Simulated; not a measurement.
# OsMgSr2O6, r2SCAN +U: a self-consistent calculation at fixed positions

Program: an electronic-structure code (development build), plane waves with its own PAW datasets. The cell is a known structure type with other elements put in, at an estimated volume. It was generated, and needn't be a real material.

## Input

Lengths are in Å, energies in eV and positions fractional. Keys for the starting density, mixing and convergence are left out.

```yaml
crystal:
  lattice:
    - [0.0, 3.98970755, 3.98970755]
    - [3.98970755, 0.0, 3.98970755]
    - [3.98970755, 3.98970755, 0.0]
  atoms:
    - { symbol: Os, position: [0.0, 0.0, 0.0], spin: 2.0 }
    - { symbol: Mg, position: [0.5, 0.5, 0.5] }
    - { symbol: Sr, position: [0.25, 0.25, 0.25] }
    - { symbol: Sr, position: [0.75, 0.75, 0.75] }
    - { symbol: O, position: [0.763177185, 0.236822815, 0.236822815] }
    - { symbol: O, position: [0.236822815, 0.763177185, 0.763177185] }
    - { symbol: O, position: [0.236822815, 0.763177185, 0.236822815] }
    - { symbol: O, position: [0.763177185, 0.236822815, 0.763177185] }
    - { symbol: O, position: [0.236822815, 0.236822815, 0.763177185] }
    - { symbol: O, position: [0.763177185, 0.763177185, 0.236822815] }
kpoints:
  mp_grid: { grid: [4, 4, 4], shift: [0.0, 0.0, 0.0] }
magnetization:
  spin_polarized: true
scf:
  occupations: { method: gaussian, width: 0.0557 }
hamiltonian:
  pseudopotentials: { kind: paw }
  xc: r2scan
  hubbard:
    projectors: all-electron-ortho-atomic
    sites: [{ species: Os, l: d, u_eff: 2.03 }]
basis:
  ecutwfc: 500
```

## Result

- Free energy: -23852.5227 eV per cell, -2385.2523 eV per atom (its zero depends on the PAW datasets)
- Energy extrapolated to zero smearing: -23852.5200 eV per cell
- Valence electrons: 82
- k-points at the start of the run: 8
- Spin: collinear
- Total spin moment of the cell: about 2.0 μB

Electrons near each atom are the smooth valence density's integral over a sphere (radii in Å: Os 1.40, Mg 1.40, Sr 1.40, O 0.95). The spheres may overlap, only waves up to 11 Å⁻¹ are summed, and the values aren't ionic charges. The spin moments are the program's own, from other spheres that don't overlap.

| Atom | Electrons | Spin moment, μB |
|---|---|---|
| Os 1 | 16.11 | 0.95 |
| Mg 2 | 9.53 | 0.00 |
| Sr 3 | 7.99 | 0.01 |
| Sr 4 | 7.99 | 0.01 |
| O 5 | 5.78 | 0.05 |
| O 6 | 5.78 | 0.05 |
| O 7 | 5.78 | 0.05 |
| O 8 | 5.78 | 0.05 |
| O 9 | 5.78 | 0.05 |
| O 10 | 5.78 | 0.05 |

Eigenvalues of the Hubbard occupation matrices (spin up; spin down):

- Os 1 5d: 0.47 0.47 0.86 0.86 0.86; 0.40 0.40 0.40 0.45 0.45

Long-wave Fourier components of the smooth valence density, as its integral over the cell times exp(-iG·r), in electrons:

| h k l | d, Å | Re | Im |
|---|---|---|---|
| 0 0 1 | 4.607 | 6.37 | 0.00 |
| 0 1 0 | 4.607 | 6.37 | 0.00 |
| 1 0 0 | 4.607 | 6.37 | 0.00 |
| 1 1 1 | 4.607 | 6.37 | 0.00 |
| 0 1 1 | 3.990 | 17.3 | 0.00 |
| 1 0 1 | 3.990 | 17.3 | 0.00 |
| 1 1 0 | 3.990 | 17.3 | 0.00 |
| 0 1 -1 | 2.821 | 15.2 | 0.00 |
| 1 0 -1 | 2.821 | 15.2 | 0.00 |
| 1 1 2 | 2.821 | 15.2 | 0.00 |
| 1 -1 0 | 2.821 | 15.2 | 0.00 |
| 1 2 1 | 2.821 | 15.2 | 0.00 |
| 2 1 1 | 2.821 | 15.2 | 0.00 |
| 0 1 2 | 2.406 | -0.18 | 0.00 |

This state isn't known to be the ground state.
